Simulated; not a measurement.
# Ir2Ga2, a composed functional: a self-consistent calculation at fixed positions

Program: an electronic-structure code (development build), plane waves with its own PAW datasets. The cell is strained, with displaced atoms. It was generated, and needn't be a real material.

## Input

Lengths are in Å, energies in eV and positions fractional. Keys for the starting density, mixing and convergence are left out.

```yaml
crystal:
  lattice:
    - [5.925422, 0.052503, -0.137107]
    - [0.026252, 3.184156, 0.056504]
    - [-0.068553, 0.056504, 2.886384]
  atoms:
    - { symbol: Ir, position: [0.26146, 0.473736, 0.524784] }
    - { symbol: Ir, position: [0.769462, 0.547854, 0.488926] }
    - { symbol: Ga, position: [0.992752, 0.966641, 0.032992] }
    - { symbol: Ga, position: [0.508712, 0.907214, 0.970807] }
kpoints:
  mp_grid: { grid: [2, 4, 5], shift: [0, 0, 0] }
magnetization:
  spin_polarized: false
scf:
  occupations: { method: fermi_dirac }
hamiltonian:
  pseudopotentials: { kind: paw }
  xc: { preset: r2scan0, exx: 0.393 }
basis:
  ecutwfc: 500
```

## Result

The hybrid ran on the mesh above. Its free energy and density were then corrected to a 3×6×6 mesh, by adding the change that an r2SCAN run showed between the two meshes.

- Free energy: -31464.2331 eV per cell, -7866.0583 eV per atom (its zero depends on the PAW datasets)
- Valence electrons: 60
- k-points at the start of the run: 22
- Spin: not polarised

Electrons near each atom are the smooth valence density's integral over a sphere (radii in Å: Ir 1.40, Ga 1.40). The spheres may overlap, only waves up to 11 Å⁻¹ are summed, and the values aren't ionic charges.

| Atom | Electrons |
|---|---|
| Ir 1 | 16.27 |
| Ir 2 | 16.44 |
| Ga 3 | 12.63 |
| Ga 4 | 12.66 |

Long-wave Fourier components of the smooth valence density, as its integral over the cell times exp(-iG·r), in electrons:

| h k l | d, Å | Re | Im |
|---|---|---|---|
| 1 0 0 | 5.920 | 0.74 | 1.11 |
| 0 1 0 | 3.182 | -3.60 | 8.63 |
| 2 0 0 | 2.960 | -1.47 | 3.70 |
| 0 0 1 | 2.882 | -1.70 | 0.61 |
| 1 1 0 | 2.825 | -3.86 | -1.39 |
| 1 -1 0 | 2.781 | 5.48 | 3.69 |
| 1 0 -1 | 2.641 | -2.45 | 4.21 |
| 1 0 1 | 2.545 | 1.44 | -2.66 |
| 2 1 0 | 2.188 | 25.9 | 2.31 |
| 0 1 1 | 2.178 | 25.7 | 3.70 |
| 2 -1 0 | 2.148 | 25.4 | -7.12 |
| 2 0 -1 | 2.116 | 26.1 | -1.84 |
| 0 1 -1 | 2.097 | 24.7 | 5.42 |
| 1 -1 -1 | 2.059 | 1.15 | 5.53 |

This state isn't known to be the ground state.
